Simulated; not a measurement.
# Ta2O7K2Sr, r2SCAN: a self-consistent calculation at fixed positions

Program: an electronic-structure code (development build), plane waves with its own PAW datasets. The cell is strained, with displaced atoms. It was generated, and needn't be a real material.

## Input

Lengths are in Å, energies in eV and positions fractional. Keys for the starting density, mixing and convergence are left out.

```yaml
crystal:
  lattice:
    - [0.056732, 4.00637, -0.005511]
    - [3.961921, 0.056732, -0.029921]
    - [2.091096, 2.046611, -10.922932]
  atoms:
    - { symbol: Ta, position: [0.384611, 0.390727, 0.206325] }
    - { symbol: Ta, position: [0.571059, 0.573089, 0.825092] }
    - { symbol: O, position: [0.666389, 0.628669, 0.651817] }
    - { symbol: O, position: [0.307359, 0.329346, 0.374983] }
    - { symbol: O, position: [0.50397, 0.495063, 0.997609] }
    - { symbol: O, position: [0.080397, 0.584575, 0.838349] }
    - { symbol: O, position: [0.59797, 0.120407, 0.833703] }
    - { symbol: O, position: [0.902335, 0.449014, 0.180355] }
    - { symbol: O, position: [0.401954, 0.866692, 0.187251] }
    - { symbol: K, position: [0.170616, 0.209198, 0.614689] }
    - { symbol: K, position: [0.802996, 0.821404, 0.381707] }
    - { symbol: Sr, position: [0.977709, 0.00894, 0.999053] }
kpoints:
  mp_grid: { grid: [5, 5, 2], shift: [0.0, 0.0, 0.5] }
magnetization:
  spin_polarized: false
scf:
  occupations: { method: fermi_dirac, width: 0.0888 }
  lower_state_search: "off"
hamiltonian:
  pseudopotentials: { kind: paw }
  xc: r2scan
basis:
  ecutwfc: 500
```

## Result

- Free energy: -30525.0404 eV per cell, -2543.7534 eV per atom (its zero depends on the PAW datasets)
- Energy extrapolated to zero smearing: -30525.0404 eV per cell
- Valence electrons: 96
- k-points at the start of the run: 25
- Spin: not polarised

Electrons near each atom are the smooth valence density's integral over a sphere (radii in Å: Ta 1.40, O 0.95, K 1.40, Sr 1.40). The spheres may overlap, only waves up to 11 Å⁻¹ are summed, and the values aren't ionic charges.

| Atom | Electrons |
|---|---|
| Ta 1 | 11.93 |
| Ta 2 | 12.45 |
| O 3 | 5.73 |
| O 4 | 5.75 |
| O 5 | 5.85 |
| O 6 | 5.84 |
| O 7 | 5.92 |
| O 8 | 5.79 |
| O 9 | 5.85 |
| K 10 | 7.87 |
| K 11 | 7.88 |
| Sr 12 | 8.05 |

Long-wave Fourier components of the smooth valence density, as the integral over the cell of the density times exp(-iG·r), in electrons:

| h k l | d, Å | Re | Im |
|---|---|---|---|
| 0 0 1 | 10.904 | 14.6 | -0.78 |
| 0 0 2 | 5.452 | -14.5 | 5.04 |
| 1 0 1 | 3.941 | -13.3 | 1.25 |
| 1 0 0 | 3.938 | -12.0 | -0.35 |
| 0 1 1 | 3.907 | -8.67 | -0.22 |
| 0 1 0 | 3.886 | -16.9 | -1.92 |
| 0 0 3 | 3.635 | -6.58 | 6.24 |
| 1 0 2 | 3.512 | 3.85 | -1.32 |
| 1 0 -1 | 3.504 | 3.56 | 2.59 |
| 0 1 2 | 3.500 | 5.89 | -0.94 |
| 0 1 -1 | 3.456 | -0.99 | 3.12 |
| 0 1 3 | 2.954 | 14.5 | -3.60 |
| 1 0 3 | 2.954 | 14.7 | 0.45 |
| 1 0 -2 | 2.946 | 14.4 | 3.42 |

This state isn't known to be the ground state.
